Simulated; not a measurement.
# KNaSeBr6, PBE: a self-consistent calculation at fixed positions

Program: an electronic-structure code (development build), plane waves with its own PAW datasets. The cell is a crystal's, with a point defect. It was generated, and needn't be a real material.

## Input

Lengths are in Å, energies in eV and positions fractional. Keys for the starting density, mixing and convergence are left out.

```yaml
crystal:
  lattice:
    - [0.036765, 5.143746, 5.055204]
    - [5.224585, 0.0951, 4.996869]
    - [5.239009, 5.099834, 0.080676]
  atoms:
    - { symbol: K, position: [0.250025, 0.24679, 0.274699] }
    - { symbol: Na, position: [0.714663, 0.731639, 0.782554] }
    - { symbol: Se, position: [0.005387, 0.973235, 0.020578] }
    - { symbol: Br, position: [0.757901, 0.258151, 0.236908] }
    - { symbol: Br, position: [0.242995, 0.759506, 0.246961] }
    - { symbol: Br, position: [0.242885, 0.752078, 0.743093] }
    - { symbol: Br, position: [0.751714, 0.206121, 0.822333] }
    - { symbol: Br, position: [0.248791, 0.258701, 0.767336] }
    - { symbol: Br, position: [0.725643, 0.754854, 0.248191] }
kpoints:
  mp_grid: { grid: [3, 3, 3], shift: [0.0, 0.5, 0.0] }
magnetization:
  spin_polarized: false
scf:
  occupations: { method: fermi_dirac, width: 0.0909 }
  lower_state_search: "off"
hamiltonian:
  pseudopotentials: { kind: paw }
  xc: pbe
basis:
  ecutwfc: 420
```

## Result

- Free energy: -25198.3917 eV per cell, -2799.8213 eV per atom (its zero depends on the PAW datasets)
- Energy extrapolated to zero smearing: -25198.3916 eV per cell
- Valence electrons: 76
- k-points at the start of the run: 14
- Spin: not polarised

Electrons near each atom are the smooth valence density's integral over a sphere (radii in Å: K 1.40, Na 1.40, Se 1.40, Br 1.40). The spheres may overlap, only waves up to 11 Å⁻¹ are summed, and the values aren't ionic charges.

| Atom | Electrons |
|---|---|
| K 1 | 7.80 |
| Na 2 | 8.06 |
| Se 3 | 15.04 |
| Br 4 | 6.05 |
| Br 5 | 6.15 |
| Br 6 | 6.04 |
| Br 7 | 6.20 |
| Br 8 | 6.04 |
| Br 9 | 6.07 |

Long-wave Fourier components of the smooth valence density, as its integral over the cell times exp(-iG·r), in electrons:

| h k l | d, Å | Re | Im |
|---|---|---|---|
| 1 1 1 | 5.959 | 15.1 | -0.62 |
| 1 0 0 | 5.903 | 12.3 | -0.19 |
| 0 0 1 | 5.830 | 17.8 | -1.86 |
| 0 1 0 | 5.809 | 14.5 | 2.97 |
| 0 1 1 | 5.213 | 9.18 | -0.24 |
| 1 0 1 | 5.073 | 9.47 | 1.69 |
| 1 1 0 | 4.984 | 9.10 | -0.39 |
| 1 1 2 | 3.654 | 17.2 | -2.61 |
| 1 -1 0 | 3.618 | 16.7 | -0.40 |
| 1 2 1 | 3.610 | 16.5 | 3.68 |
| 2 1 1 | 3.605 | 16.6 | 1.57 |
| 1 0 -1 | 3.595 | 15.9 | 6.15 |
| 0 1 -1 | 3.507 | 16.8 | 3.75 |
| 1 2 2 | 3.143 | 9.30 | 2.04 |

This state isn't known to be the ground state.
